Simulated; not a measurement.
# Sr2CuO2Cl2, r2SCAN +U with spin-orbit coupling: a self-consistent calculation at fixed positions

Program: an electronic-structure code (development build), plane waves with its own PAW datasets. The cell is strained, with displaced atoms. It was generated, and needn't be a real material.

## Input

Lengths are in Å, energies in eV and positions fractional. Keys for the starting density, mixing and convergence are left out.

```yaml
crystal:
  lattice:
    - [0.016685, 3.980388, -0.011858]
    - [3.96201, 0.016685, -0.020227]
    - [2.029084, 2.021832, -7.774297]
  atoms:
    - { symbol: Sr, position: [0.390324, 0.389179, 0.216243] }
    - { symbol: Sr, position: [0.609008, 0.610713, 0.782954] }
    - { symbol: Cu, position: [0.998291, 0.99582, 0.998563], spin: 1, spin_axis: [-0.86841, -0.15072, -0.47239] }
    - { symbol: O, position: [0.499653, 0.000899, 0.998703] }
    - { symbol: O, position: [0.988602, 0.495317, 0.001213] }
    - { symbol: Cl, position: [0.190911, 0.183585, 0.632583] }
    - { symbol: Cl, position: [0.809744, 0.81099, 0.365372] }
kpoints:
  mp_grid: { grid: [5, 5, 3], shift: [0.5, 0.0, 0.5] }
magnetization:
  noncollinear: true
  spin_orbit: true
scf:
  occupations: { method: fermi_dirac, width: 0.0211 }
hamiltonian:
  pseudopotentials: { kind: paw_fr }
  xc: r2scan
  hubbard:
    projectors: all-electron-ortho-atomic
    sites: [{ species: Cu, l: d, u: 6.05, j: 0.48 }]
basis:
  ecutwfc: 500
```

## Result

- Free energy: -17044.8975 eV per cell, -2434.9854 eV per atom (its zero depends on the PAW datasets)
- Energy extrapolated to zero smearing: -17044.8975 eV per cell
- Valence electrons: 65
- k-points at the start of the run: 75
- Spin: spinor wavefunctions
- Total spin moment of the cell: about (-0.9, -0.1, -0.5) μB

Electrons near each atom are the smooth valence density's integral over a sphere (radii in Å: Sr 1.40, Cu 1.40, O 0.95, Cl 1.28). The spheres may overlap, only waves up to 11 Å⁻¹ are summed, and the values aren't ionic charges. The spin moments are the program's own, under a smooth weight round each atom that overlaps its neighbours', so an atom can show some of a neighbour's spin and they needn't add up to the total.

| Atom | Electrons | Spin moment (x, y, z), μB |
|---|---|---|
| Sr 1 | 8.08 | 0.00, 0.00, 0.00 |
| Sr 2 | 8.07 | 0.00, 0.00, 0.00 |
| Cu 3 | 18.86 | -0.66, -0.11, -0.36 |
| O 4 | 5.72 | -0.16, -0.03, -0.09 |
| O 5 | 5.73 | -0.16, -0.03, -0.09 |
| Cl 6 | 6.28 | 0.00, 0.00, 0.00 |
| Cl 7 | 6.28 | 0.00, 0.00, 0.00 |

Eigenvalues of the Hubbard occupation matrices (spin and orbital together):

- Cu 3 3d: 0.31 0.98 0.99 0.99 1.00 1.00 1.00 1.00 1.00 1.00

Long-wave Fourier components of the smooth valence density, as the integral over the cell of the density times exp(-iG·r), in electrons:

| h k l | d, Å | Re | Im |
|---|---|---|---|
| 0 0 1 | 7.758 | 24.9 | 0.12 |
| 0 0 2 | 3.879 | 14.3 | 0.23 |
| 1 0 1 | 3.861 | 10.7 | 0.56 |
| 1 0 0 | 3.850 | 9.98 | 0.50 |
| 0 1 1 | 3.848 | 10.4 | 0.53 |
| 0 1 0 | 3.829 | 10.3 | 0.29 |
| 1 0 2 | 3.163 | 11.7 | 0.56 |
| 0 1 2 | 3.161 | 11.7 | 0.44 |
| 1 0 -1 | 3.145 | 12.1 | 0.49 |
| 0 1 -1 | 3.130 | 12.1 | -0.08 |
| 1 1 1 | 2.820 | 20.3 | 0.40 |
| 1 -1 0 | 2.796 | 20.1 | -0.55 |
| 1 1 2 | 2.660 | 3.47 | 0.25 |
| 1 1 0 | 2.640 | 2.62 | 0.04 |

This state isn't known to be the ground state.
